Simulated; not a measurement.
# NbAlF6, PBE with spin-orbit coupling: a self-consistent calculation at fixed positions

Program: an electronic-structure code (development build), plane waves with its own PAW datasets. The cell is a known structure type with other elements put in, at an estimated volume. It was generated, and needn't be a real material.

## Input

Lengths are in Å, energies in eV and positions fractional. Keys for the starting density, mixing and convergence are left out.

```yaml
crystal:
  lattice:
    - [0.0, 5.658297, 0.0]
    - [5.658297, 0.0, 0.0]
    - [2.829149, 2.829149, -4.316594]
  atoms:
    - { symbol: Nb, position: [0.0, 0.0, 0.0], spin: 1, spin_axis: [0.48068, 0.48068, -0.73341] }
    - { symbol: Al, position: [0.5, 0.5, 0.0] }
    - { symbol: F, position: [0.244, 0.244, 0.0] }
    - { symbol: F, position: [0.244, 0.756, 0.0] }
    - { symbol: F, position: [0.756, 0.756, 0.0] }
    - { symbol: F, position: [0.756, 0.244, 0.0] }
    - { symbol: F, position: [0.216, 0.216, 0.568] }
    - { symbol: F, position: [0.784, 0.784, 0.432] }
kpoints:
  mp_grid: { grid: [4, 4, 4], shift: [0.0, 0.0, 0.0] }
magnetization:
  noncollinear: true
  spin_orbit: true
scf:
  occupations: { method: fermi_dirac }
hamiltonian:
  pseudopotentials: { kind: paw_fr }
  xc: pbe
basis:
  ecutwfc: 420
```

## Result

- Free energy: -9945.3828 eV per cell, -1243.1728 eV per atom (its zero depends on the PAW datasets)
- Energy extrapolated to zero smearing: -9945.3280 eV per cell
- Valence electrons: 58
- k-points at the start of the run: 24
- Spin: spinor wavefunctions
- Total spin moment of the cell: about (0.0, 0.0, -1.8) μB

Electrons near each atom are the smooth valence density's integral over a sphere (radii in Å: Nb 1.40, Al 1.40, F 0.96). The spheres may overlap, only waves up to 11 Å⁻¹ are summed, and the values aren't ionic charges. The spin moments are the program's own, under a smooth weight round each atom that overlaps its neighbours', so an atom can show some of a neighbour's spin and they needn't add up to the total.

| Atom | Electrons | Spin moment (x, y, z), μB |
|---|---|---|
| Nb 1 | 12.37 | 0.00, 0.00, -0.66 |
| Al 2 | 1.99 | 0.00, 0.00, -0.32 |
| F 3 | 6.76 | 0.00, 0.00, -0.16 |
| F 4 | 6.76 | 0.00, 0.00, -0.16 |
| F 5 | 6.76 | 0.00, 0.00, -0.16 |
| F 6 | 6.76 | 0.00, 0.00, -0.16 |
| F 7 | 6.76 | 0.00, 0.00, -0.07 |
| F 8 | 6.76 | 0.00, 0.00, -0.07 |

Long-wave Fourier components of the smooth valence density, as its integral over the cell times exp(-iG·r), in electrons:

| h k l | d, Å | Re | Im |
|---|---|---|---|
| 0 1 1 | 4.732 | 11.8 | 0.00 |
| 1 0 1 | 4.732 | 11.8 | 0.00 |
| 0 1 0 | 4.732 | 11.8 | 0.00 |
| 1 0 0 | 4.732 | 11.8 | 0.00 |
| 0 0 1 | 4.317 | 23.7 | 0.00 |
| 1 -1 0 | 4.001 | 21.6 | 0.00 |
| 1 1 1 | 4.001 | 21.6 | 0.00 |
| 1 1 2 | 2.934 | -2.94 | 0.00 |
| 1 -1 1 | 2.934 | -2.94 | 0.00 |
| 1 -1 -1 | 2.934 | -2.94 | 0.00 |
| 1 1 0 | 2.934 | -2.94 | 0.00 |
| 0 2 1 | 2.829 | -4.04 | 0.00 |
| 2 0 1 | 2.829 | -4.04 | 0.00 |
| 0 1 2 | 2.565 | 0.26 | 0.00 |

This state isn't known to be the ground state.
